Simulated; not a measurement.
# DySi2, a composed functional: a self-consistent calculation at fixed positions

Program: an electronic-structure code (development build), plane waves with its own PAW datasets. The cell is a known structure type with other elements put in, at an estimated volume. It was generated, and needn't be a real material.

## Input

Lengths are in Å, energies in eV and positions fractional. Keys for the starting density, mixing and convergence are left out.

```yaml
crystal:
  lattice:
    - [4.02743785, 0.0, 0.0]
    - [-2.01371843, 3.48786792, 0.0]
    - [0.0, 0.0, 3.94542059]
  atoms:
    - { symbol: Dy, position: [0.0, 0.0, 0.0], spin: 3.5 }
    - { symbol: Si, position: [0.3333, 0.6667, 0.5] }
    - { symbol: Si, position: [0.6666, 0.3333, 0.5] }
  symmetry: { detect: false, time_reversal: true }
kpoints:
  mp_grid: { grid: [3, 3, 3], shift: [0, 0, 0] }
magnetization:
  spin_polarized: true
scf:
  occupations: { method: fermi_dirac, width: 0.0311 }
hamiltonian:
  pseudopotentials: { kind: paw }
  xc:
    exchange: pbe
    correlation: pbe
    exx: { coeff: 0.434, omega: 0.232 }
basis:
  ecutwfc: 420
```

## Result

The hybrid ran on the mesh above. Its free energy and density were then corrected to a 5×5×5 mesh, by adding the change that a PBE run showed between the two meshes.

- Free energy: -11882.7334 eV per cell, -3960.9111 eV per atom (its zero depends on the PAW datasets)
- Valence electrons: 28
- k-points at the start of the run: 14
- Spin: collinear
- Total spin moment of the cell: about 5.3 μB

Electrons near each atom are the smooth valence density's integral over a sphere (radii in Å: Dy 1.40, Si 1.40). The spheres may overlap, only waves up to 11 Å⁻¹ are summed, and the values aren't ionic charges. The spin moments are the program's own, from other spheres that don't overlap.

| Atom | Electrons | Spin moment, μB |
|---|---|---|
| Dy 1 | 17.73 | 5.05 |
| Si 2 | 3.70 | 0.00 |
| Si 3 | 3.70 | 0.00 |

Long-wave Fourier components of the smooth valence density, as the integral over the cell of the density times exp(-iG·r), in electrons:

| h k l | d, Å | Re | Im |
|---|---|---|---|
| 0 0 1 | 3.945 | 10.9 | 0.00 |
| 0 1 0 | 3.488 | 12.2 | 0.00 |
| 1 0 0 | 3.488 | 12.2 | 0.00 |
| 1 -1 0 | 3.488 | 12.2 | 0.00 |
| 0 1 1 | 2.613 | 11.8 | 0.00 |
| 0 1 -1 | 2.613 | 11.7 | 0.00 |
| 1 0 1 | 2.613 | 11.8 | 0.00 |
| 1 0 -1 | 2.613 | 11.8 | 0.00 |
| 1 -1 1 | 2.613 | 11.8 | 0.00 |
| 1 -1 -1 | 2.613 | 11.8 | 0.00 |
| 1 1 0 | 2.014 | 8.65 | 0.00 |
| 1 -2 0 | 2.014 | 8.65 | 0.00 |
| 2 -1 0 | 2.014 | 8.59 | 0.00 |
| 0 0 2 | 1.973 | 8.34 | 0.00 |

This state isn't known to be the ground state. The atoms' spin moments are those before the correction to the finer mesh. A hybrid can settle in a wrong state on a partly filled d or f shell, so these values are doubtful.
